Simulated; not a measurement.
# Sr2MoFeO6, PBE +U: a self-consistent calculation at fixed positions

Program: an electronic-structure code (development build), plane waves with its own PAW datasets. The cell is strained, with displaced atoms. It was generated, and needn't be a real material.

## Input

Lengths are in Å, energies in eV and positions fractional. Keys for the starting density, mixing and convergence are left out.

```yaml
crystal:
  lattice:
    - [-0.087016, 5.451039, -0.130244]
    - [5.613486, -0.087016, -0.031673]
    - [2.785706, 2.774417, -4.032544]
  atoms:
    - { symbol: Sr, position: [0.766384, 0.250215, 0.503786] }
    - { symbol: Sr, position: [0.243697, 0.72456, 0.531134] }
    - { symbol: Mo, position: [0.515116, 0.52789, 0.970587] }
    - { symbol: Fe, position: [0.967305, 0.01206, 0.016584] }
    - { symbol: O, position: [0.25481, 0.254004, 0.500616] }
    - { symbol: O, position: [0.743717, 0.756118, 0.516838] }
    - { symbol: O, position: [0.245775, 0.279793, 0.989039] }
    - { symbol: O, position: [0.214185, 0.719434, 0.026965] }
    - { symbol: O, position: [0.710942, 0.726185, 0.013897] }
    - { symbol: O, position: [0.769319, 0.239601, 0.979361] }
kpoints:
  mp_grid: { grid: [4, 4, 5], shift: [0.5, 0.5, 0.5] }
magnetization:
  spin_polarized: true
scf:
  occupations: { method: gaussian, width: 0.2172 }
hamiltonian:
  pseudopotentials: { kind: paw }
  xc: pbe
  hubbard:
    projectors: all-electron-ortho-atomic
    sites:
      - { species: Fe, l: d, u_eff: 5.68 }
      - { species: Mo, l: d, u_eff: 1.61 }
basis:
  ecutwfc: 420
```

## Result

- Free energy: -19931.3681 eV per cell, -1993.1368 eV per atom (its zero depends on the PAW datasets)
- Energy extrapolated to zero smearing: -19931.3664 eV per cell
- Valence electrons: 86
- k-points at the start of the run: 40
- Spin: collinear
- Total spin moment of the cell: about 4.0 μB

Electrons near each atom are the smooth valence density's integral over a sphere (radii in Å: Sr 1.40, Mo 1.40, Fe 1.40, O 0.95). The spheres may overlap, only waves up to 11 Å⁻¹ are summed, and the values aren't ionic charges. The spin moments are the program's own, from other spheres that don't overlap.

| Atom | Electrons | Spin moment, μB |
|---|---|---|
| Sr 1 | 8.08 | 0.00 |
| Sr 2 | 8.08 | 0.00 |
| Mo 3 | 14.16 | 0.06 |
| Fe 4 | 16.56 | 3.00 |
| O 5 | 5.69 | 0.03 |
| O 6 | 5.83 | 0.02 |
| O 7 | 5.77 | 0.04 |
| O 8 | 5.72 | 0.02 |
| O 9 | 5.89 | 0.02 |
| O 10 | 5.82 | 0.05 |

Long-wave Fourier components of the smooth valence density, as the integral over the cell of the density times exp(-iG·r), in electrons:

| h k l | d, Å | Re | Im |
|---|---|---|---|
| 0 1 1 | 4.601 | 2.22 | -2.30 |
| 1 0 1 | 4.585 | 3.12 | 0.42 |
| 0 1 0 | 4.547 | -0.18 | 0.40 |
| 1 0 0 | 4.386 | 4.29 | 3.37 |
| 1 -1 0 | 3.971 | 19.8 | 8.49 |
| 0 0 1 | 3.948 | 20.1 | 2.02 |
| 1 1 1 | 3.847 | 20.3 | 0.03 |
| 1 -1 1 | 2.837 | 17.2 | 4.21 |
| 1 1 2 | 2.815 | 17.8 | -0.08 |
| 0 2 1 | 2.805 | 17.8 | -6.20 |
| 1 -1 -1 | 2.764 | 16.8 | 4.44 |
| 2 0 1 | 2.722 | 17.1 | -1.46 |
| 1 1 0 | 2.699 | 16.6 | 0.73 |
| 1 0 2 | 2.415 | 3.55 | -1.53 |

This state isn't known to be the ground state.
